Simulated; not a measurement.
# F6CdPd, PBEsol: a self-consistent calculation at fixed positions

Program: an electronic-structure code (development build), plane waves with its own PAW datasets. The cell is a slab in vacuum. It was generated, and needn't be a real material.

## Input

Lengths are in Å, energies in eV and positions fractional. Keys for the starting density, mixing and convergence are left out.

```yaml
crystal:
  lattice:
    - [5.068073, 0.0, 0.0]
    - [0.001924, -5.603422, 0.0]
    - [0.0, 0.0, 20.62570054]
  atoms:
    - { symbol: F, position: [0.460785, 0.396627, 0.56040725] }
    - { symbol: F, position: [0.525448, 0.709812, 0.43705431] }
    - { symbol: F, position: [0.0109, 0.536055, 0.49842426] }
    - { symbol: F, position: [0.318268, 0.915439, 0.56294569] }
    - { symbol: F, position: [0.837032, 0.026686, 0.50658136] }
    - { symbol: F, position: [0.324614, 0.18269, 0.44915902] }
    - { symbol: Cd, position: [0.671287, 0.389469, 0.47845134] }
    - { symbol: Pd, position: [0.12527, 0.86726, 0.4620591] }
kpoints:
  mp_grid: { grid: [4, 3, 1], shift: [0.5, 0.0, 0.0] }
magnetization:
  spin_polarized: false
scf:
  occupations: { method: fermi_dirac }
hamiltonian:
  pseudopotentials: { kind: paw }
  xc: pbesol
basis:
  ecutwfc: 420
efield:
  axis: 3
  dipole_correction: true
```

## Result

- Free energy: -19883.9857 eV per cell, -2485.4982 eV per atom (its zero depends on the PAW datasets)
- Energy extrapolated to zero smearing: -19883.8273 eV per cell
- Valence electrons: 80
- k-points at the start of the run: 6
- Spin: not polarised

Electrons near each atom are the smooth valence density's integral over a sphere (radii in Å: F 0.96, Cd 1.40, Pd 1.40). The spheres may overlap, only waves up to 11 Å⁻¹ are summed, and the values aren't ionic charges.

| Atom | Electrons |
|---|---|
| F 1 | 6.52 |
| F 2 | 6.61 |
| F 3 | 6.66 |
| F 4 | 6.38 |
| F 5 | 6.61 |
| F 6 | 6.62 |
| Cd 7 | 18.97 |
| Pd 8 | 16.97 |

Long-wave Fourier components of the smooth valence density, as its integral over the cell times exp(-iG·r), in electrons:

| h k l | d, Å | Re | Im |
|---|---|---|---|
| 0 0 1 | 20.626 | -76.7 | -6.11 |
| 0 0 2 | 10.313 | 67.5 | 11.7 |
| 0 0 3 | 6.875 | -53.8 | -16.5 |
| 0 1 0 | 5.603 | -1.47 | 0.40 |
| 0 1 1 | 5.407 | 3.72 | -0.29 |
| 0 1 -1 | 5.407 | -0.30 | 0.29 |
| 0 0 4 | 5.156 | 38.1 | 20.0 |
| 1 0 0 | 5.068 | -6.10 | -2.87 |
| 0 1 2 | 4.924 | -5.96 | -0.58 |
| 0 1 -2 | 4.924 | 1.22 | -1.60 |
| 1 0 1 | 4.922 | 5.67 | 0.72 |
| 1 0 -1 | 4.922 | 4.31 | 3.11 |
| 1 0 2 | 4.548 | -3.09 | 2.98 |
| 1 0 -2 | 4.548 | -0.76 | -1.45 |

This state isn't known to be the ground state.
